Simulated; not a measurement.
# Mg8In8, PBE: a self-consistent calculation at fixed positions

Program: an electronic-structure code (development build), plane waves with its own PAW datasets. The cell is strained, with displaced atoms. It was generated, and needn't be a real material.

## Input

Lengths are in Å, energies in eV and positions fractional. Keys for the starting density, mixing and convergence are left out.

```yaml
crystal:
  lattice:
    - [9.117828, -0.184784, -0.217257]
    - [-0.092392, 4.597007, 0.010249]
    - [4.350575, -0.072734, 8.700431]
  atoms:
    - { symbol: Mg, position: [0.393241, 0.523797, 0.238514] }
    - { symbol: Mg, position: [0.105264, 0.515347, 0.743789] }
    - { symbol: Mg, position: [0.891498, 0.487277, 0.237197] }
    - { symbol: Mg, position: [0.60754, 0.490024, 0.755618] }
    - { symbol: Mg, position: [0.112277, 0.017203, 0.266768] }
    - { symbol: Mg, position: [0.58233, 0.972728, 0.289858] }
    - { symbol: Mg, position: [0.369342, 0.011028, 0.72653] }
    - { symbol: Mg, position: [0.90211, 0.008141, 0.752047] }
    - { symbol: In, position: [0.026376, 0.994764, 0.01348] }
    - { symbol: In, position: [0.502491, 0.008076, 0.016403] }
    - { symbol: In, position: [0.237892, 0.967053, 0.520359] }
    - { symbol: In, position: [0.711784, 0.955181, 0.532961] }
    - { symbol: In, position: [0.256218, 0.489819, 0.003262] }
    - { symbol: In, position: [0.993468, 0.542974, 0.500338] }
    - { symbol: In, position: [0.745552, 0.488101, 0.98427] }
    - { symbol: In, position: [0.49608, 0.483514, 0.527521] }
kpoints:
  mp_grid: { grid: [3, 4, 2], shift: [0.0, 0.0, 0.5] }
magnetization:
  spin_polarized: false
scf:
  occupations: { method: fermi_dirac }
  lower_state_search: "off"
hamiltonian:
  pseudopotentials: { kind: paw }
  xc: pbe
basis:
  ecutwfc: 420
```

## Result

- Free energy: -60173.0756 eV per cell, -3760.8172 eV per atom (its zero depends on the PAW datasets)
- Energy extrapolated to zero smearing: -60172.9648 eV per cell
- Valence electrons: 184
- k-points at the start of the run: 12
- Spin: not polarised

Electrons near each atom are the smooth valence density's integral over a sphere (radii in Å: Mg 1.40, In 1.40). The spheres may overlap, only waves up to 11 Å⁻¹ are summed, and the values aren't ionic charges.

| Atom | Electrons |
|---|---|
| Mg 1 | 8.88 |
| Mg 2 | 8.92 |
| Mg 3 | 8.82 |
| Mg 4 | 8.92 |
| Mg 5 | 8.87 |
| Mg 6 | 8.87 |
| Mg 7 | 8.97 |
| Mg 8 | 8.89 |
| In 9 | 11.49 |
| In 10 | 11.47 |
| In 11 | 11.56 |
| In 12 | 11.51 |
| In 13 | 11.48 |
| In 14 | 11.49 |
| In 15 | 11.46 |
| In 16 | 11.56 |

Long-wave Fourier components of the smooth valence density, as the integral over the cell of the density times exp(-iG·r), in electrons:

| h k l | d, Å | Re | Im |
|---|---|---|---|
| 0 0 1 | 8.802 | -2.83 | 5.10 |
| 1 0 0 | 8.248 | -2.62 | -4.60 |
| 1 0 1 | 7.935 | 0.00 | -0.50 |
| 1 0 -1 | 5.042 | 4.63 | -0.48 |
| 1 0 2 | 4.829 | -7.68 | 3.47 |
| 0 1 0 | 4.594 | -0.17 | 5.29 |
| 2 0 1 | 4.552 | -0.63 | -2.76 |
| 0 0 2 | 4.401 | 12.6 | -11.1 |
| 2 0 0 | 4.124 | 15.4 | -6.92 |
| 1 -1 0 | 4.080 | -0.36 | -6.26 |
| 0 1 1 | 4.078 | -3.61 | -8.55 |
| 0 1 -1 | 4.068 | -5.88 | -6.82 |
| 1 -1 1 | 4.035 | 7.35 | 4.04 |
| 2 0 2 | 3.968 | -6.09 | -8.90 |

This state isn't known to be the ground state.
